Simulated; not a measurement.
# C4Mo8, r2SCAN: a self-consistent calculation at fixed positions

Program: an electronic-structure code (development build), plane waves with its own PAW datasets. The cell is strained, with displaced atoms. It was generated, and needn't be a real material.

## Input

Lengths are in Å, energies in eV and positions fractional. Keys for the starting density, mixing and convergence are left out.

```yaml
crystal:
  lattice:
    - [4.563558, 0.006231, 0.00583]
    - [0.007929, 5.82355, -0.034353]
    - [0.006414, -0.029706, 5.011736]
  atoms:
    - { symbol: C, position: [0.002486, 0.386192, 0.259756] }
    - { symbol: C, position: [0.504546, 0.130201, 0.747043] }
    - { symbol: C, position: [0.999363, 0.623354, 0.771721] }
    - { symbol: C, position: [0.49867, 0.88412, 0.27272] }
    - { symbol: Mo, position: [0.240995, 0.112245, 0.092195] }
    - { symbol: Mo, position: [0.25577, 0.350319, 0.584549] }
    - { symbol: Mo, position: [0.761848, 0.364207, 0.914426] }
    - { symbol: Mo, position: [0.758577, 0.127607, 0.40093] }
    - { symbol: Mo, position: [0.748059, 0.87279, 0.911934] }
    - { symbol: Mo, position: [0.743897, 0.616099, 0.425378] }
    - { symbol: Mo, position: [0.251586, 0.635059, 0.07293] }
    - { symbol: Mo, position: [0.263326, 0.862251, 0.594865] }
kpoints:
  mp_grid: { grid: [4, 3, 4], shift: [0.5, 0.0, 0.5] }
magnetization:
  spin_polarized: false
scf:
  occupations: { method: fermi_dirac }
  lower_state_search: "off"
hamiltonian:
  pseudopotentials: { kind: paw }
  xc: r2scan
basis:
  ecutwfc: 500
```

## Result

- Free energy: -40745.9297 eV per cell, -3395.4941 eV per atom (its zero depends on the PAW datasets)
- Energy extrapolated to zero smearing: -40745.8494 eV per cell
- Valence electrons: 128
- k-points at the start of the run: 24
- Spin: not polarised

Electrons near each atom are the smooth valence density's integral over a sphere (radii in Å: C 1.06, Mo 1.40). The spheres may overlap, only waves up to 11 Å⁻¹ are summed, and the values aren't ionic charges.

| Atom | Electrons |
|---|---|
| C 1 | 4.55 |
| C 2 | 4.59 |
| C 3 | 4.61 |
| C 4 | 4.58 |
| Mo 5 | 13.38 |
| Mo 6 | 13.47 |
| Mo 7 | 13.46 |
| Mo 8 | 13.50 |
| Mo 9 | 13.42 |
| Mo 10 | 13.36 |
| Mo 11 | 13.46 |
| Mo 12 | 13.49 |

Long-wave Fourier components of the smooth valence density, as its integral over the cell times exp(-iG·r), in electrons:

| h k l | d, Å | Re | Im |
|---|---|---|---|
| 0 1 0 | 5.823 | 1.63 | -0.47 |
| 0 0 1 | 5.011 | 0.27 | 0.91 |
| 1 0 0 | 4.564 | 0.05 | 0.04 |
| 0 1 -1 | 3.821 | 2.23 | 2.59 |
| 0 1 1 | 3.776 | -0.44 | 0.62 |
| 1 1 0 | 3.597 | -6.34 | -3.06 |
| 1 -1 0 | 3.587 | -9.01 | 0.13 |
| 1 0 1 | 3.378 | 2.75 | -1.05 |
| 1 0 -1 | 3.370 | 1.73 | 0.36 |
| 1 -1 1 | 2.930 | 4.05 | 0.35 |
| 1 1 -1 | 2.929 | 8.19 | 2.36 |
| 1 1 1 | 2.915 | -4.64 | 0.23 |
| 0 2 0 | 2.912 | -3.39 | -0.33 |
| 1 -1 -1 | 2.904 | -7.99 | 0.54 |

This state isn't known to be the ground state.
